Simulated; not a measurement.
# Tb2Cl2O4H4, a composed functional: a self-consistent calculation at fixed positions

Program: an electronic-structure code (development build), plane waves with its own PAW datasets. The cell is a known structure type with other elements put in, at an estimated volume. It was generated, and needn't be a real material.

## Input

Lengths are in Å, energies in eV and positions fractional. Keys for the starting density, mixing and convergence are left out.

```yaml
crystal:
  lattice:
    - [6.180741, 0.0, 0.0]
    - [0.0, 3.60336, 0.0]
    - [-1.929763, 0.0, 6.291943]
  atoms:
    - { symbol: Tb, position: [0.28667, 0.25, 0.11399] }
    - { symbol: Tb, position: [0.71333, 0.75, 0.88601] }
    - { symbol: Cl, position: [0.233, 0.75, 0.4283] }
    - { symbol: Cl, position: [0.767, 0.25, 0.5717] }
    - { symbol: O, position: [0.1046, 0.75, 0.9101] }
    - { symbol: O, position: [0.8954, 0.25, 0.0899] }
    - { symbol: H, position: [0.1276, 0.75, 0.7698] }
    - { symbol: H, position: [0.8724, 0.25, 0.2302] }
    - { symbol: O, position: [0.5498, 0.75, 0.163] }
    - { symbol: O, position: [0.4502, 0.25, 0.837] }
    - { symbol: H, position: [0.6611, 0.75, 0.303] }
    - { symbol: H, position: [0.3389, 0.25, 0.697] }
kpoints:
  mp_grid: { grid: [3, 5, 3], shift: [0.5, 0.0, 0.0] }
magnetization:
  spin_polarized: false
scf:
  occupations: { method: fermi_dirac }
  lower_state_search: "off"
hamiltonian:
  pseudopotentials: { kind: paw }
  xc:
    exchange: { pbe: { weight: 1.0, kappa: 1.085, mu: 0.2461 } }
    correlation: lyp
basis:
  ecutwfc: 420
```

## Result

- Free energy: -24477.3680 eV per cell, -2039.7807 eV per atom (its zero depends on the PAW datasets)
- Energy extrapolated to zero smearing: -24477.2111 eV per cell
- Valence electrons: 80
- k-points at the start of the run: 15
- Spin: not polarised

Electrons near each atom are the smooth valence density's integral over a sphere (radii in Å: Tb 1.40, Cl 1.28, O 0.95, H 0.66). The spheres may overlap, only waves up to 11 Å⁻¹ are summed, and the values aren't ionic charges.

| Atom | Electrons |
|---|---|
| Tb 1 | 16.82 |
| Tb 2 | 16.82 |
| Cl 3 | 6.28 |
| Cl 4 | 6.28 |
| O 5 | 5.91 |
| O 6 | 5.91 |
| H 7 | 1.04 |
| H 8 | 1.04 |
| O 9 | 5.90 |
| O 10 | 5.90 |
| H 11 | 1.04 |
| H 12 | 1.04 |

Long-wave Fourier components of the smooth valence density, as its integral over the cell times exp(-iG·r), in electrons:

| h k l | d, Å | Re | Im |
|---|---|---|---|
| 0 0 1 | 6.292 | 29.1 | 0.00 |
| 1 0 0 | 5.909 | -7.62 | 0.00 |
| 1 0 -1 | 5.121 | 11.7 | 0.00 |
| 1 0 1 | 3.788 | -16.8 | 0.00 |
| 1 0 -2 | 3.192 | 16.6 | 0.00 |
| 0 0 2 | 3.146 | 5.86 | 0.00 |
| 0 1 1 | 3.127 | -9.42 | 0.00 |
| 0 1 -1 | 3.127 | 9.42 | 0.00 |
| 1 1 0 | 3.076 | -12.9 | 0.00 |
| 1 -1 0 | 3.076 | 12.9 | 0.00 |
| 2 0 -1 | 3.039 | -9.91 | 0.00 |
| 2 0 0 | 2.954 | -18.2 | 0.00 |
| 1 1 -1 | 2.947 | -10.8 | 0.00 |
| 1 -1 -1 | 2.947 | 10.8 | 0.00 |

This state isn't known to be the ground state.
